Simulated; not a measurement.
# LuK2B2O6, r2SCAN: a self-consistent calculation at fixed positions

Program: an electronic-structure code (development build), plane waves with its own PAW datasets. The cell is a known structure type with other elements put in, at an estimated volume, with no exact symmetry. It was generated, and needn't be a real material.

## Input

Lengths are in Å, energies in eV and positions fractional. Keys for the starting density, mixing and convergence are left out.

```yaml
crystal:
  lattice:
    - [2.87310612, 4.81088186, -0.02780345]
    - [-2.64166149, 4.67725688, 0.06242159]
    - [-0.17687566, -3.140621, 6.0860317]
  atoms:
    - { symbol: Lu, position: [0.980941, 0.015744, 0.974078] }
    - { symbol: K, position: [0.190083, 0.217221, 0.621064] }
    - { symbol: K, position: [0.803217, 0.794923, 0.384001] }
    - { symbol: B, position: [0.427245, 0.39484, 0.211764] }
    - { symbol: B, position: [0.572786, 0.556487, 0.769505] }
    - { symbol: O, position: [0.255751, 0.270049, 0.214656] }
    - { symbol: O, position: [0.723282, 0.239921, 0.205343] }
    - { symbol: O, position: [0.258841, 0.699725, 0.212545] }
    - { symbol: O, position: [0.341607, 0.73115, 0.768645] }
    - { symbol: O, position: [0.718506, 0.769065, 0.787398] }
    - { symbol: O, position: [0.740305, 0.266222, 0.760005] }
kpoints:
  mp_grid: { grid: [4, 4, 3], shift: [0.0, 0.5, 0.5] }
magnetization:
  spin_polarized: false
scf:
  occupations: { method: gaussian, width: 0.0296 }
  lower_state_search: "off"
hamiltonian:
  pseudopotentials: { kind: paw }
  xc: r2scan
basis:
  ecutwfc: 500
```

## Result

- Free energy: -21563.6411 eV per cell, -1960.3310 eV per atom (its zero depends on the PAW datasets)
- Energy extrapolated to zero smearing: -21563.6389 eV per cell
- Valence electrons: 85
- k-points at the start of the run: 24
- Spin: not polarised

Electrons near each atom are the smooth valence density's integral over a sphere (radii in Å: Lu 1.40, K 1.40, B 1.15, O 0.95). The spheres may overlap, only waves up to 11 Å⁻¹ are summed, and the values aren't ionic charges.

| Atom | Electrons |
|---|---|
| Lu 1 | 23.18 |
| K 2 | 7.83 |
| K 3 | 7.83 |
| B 4 | 4.60 |
| B 5 | 5.73 |
| O 6 | 5.78 |
| O 7 | 5.80 |
| O 8 | 5.76 |
| O 9 | 6.06 |
| O 10 | 5.66 |
| O 11 | 5.98 |

Long-wave Fourier components of the smooth valence density, as its integral over the cell times exp(-iG·r), in electrons:

| h k l | d, Å | Re | Im |
|---|---|---|---|
| 0 0 1 | 6.095 | 18.2 | 4.09 |
| 1 0 0 | 4.674 | 16.1 | 3.37 |
| 1 1 -1 | 4.579 | 15.5 | -2.67 |
| 0 1 0 | 4.555 | 18.0 | -2.89 |
| 1 0 -1 | 4.341 | 20.0 | 1.68 |
| 1 1 0 | 4.223 | 21.2 | 1.38 |
| 0 1 -1 | 4.102 | 19.6 | -6.10 |
| 0 1 1 | 3.318 | 11.9 | 1.79 |
| 1 0 1 | 3.291 | 8.92 | 2.39 |
| 1 1 -2 | 3.276 | 9.74 | -2.43 |
| 0 0 2 | 3.047 | -10.2 | 2.50 |
| 1 0 -2 | 2.959 | 36.3 | -3.31 |
| 1 1 1 | 2.907 | 34.5 | 3.73 |
| 0 1 -2 | 2.834 | 33.4 | -7.41 |

This state isn't known to be the ground state.
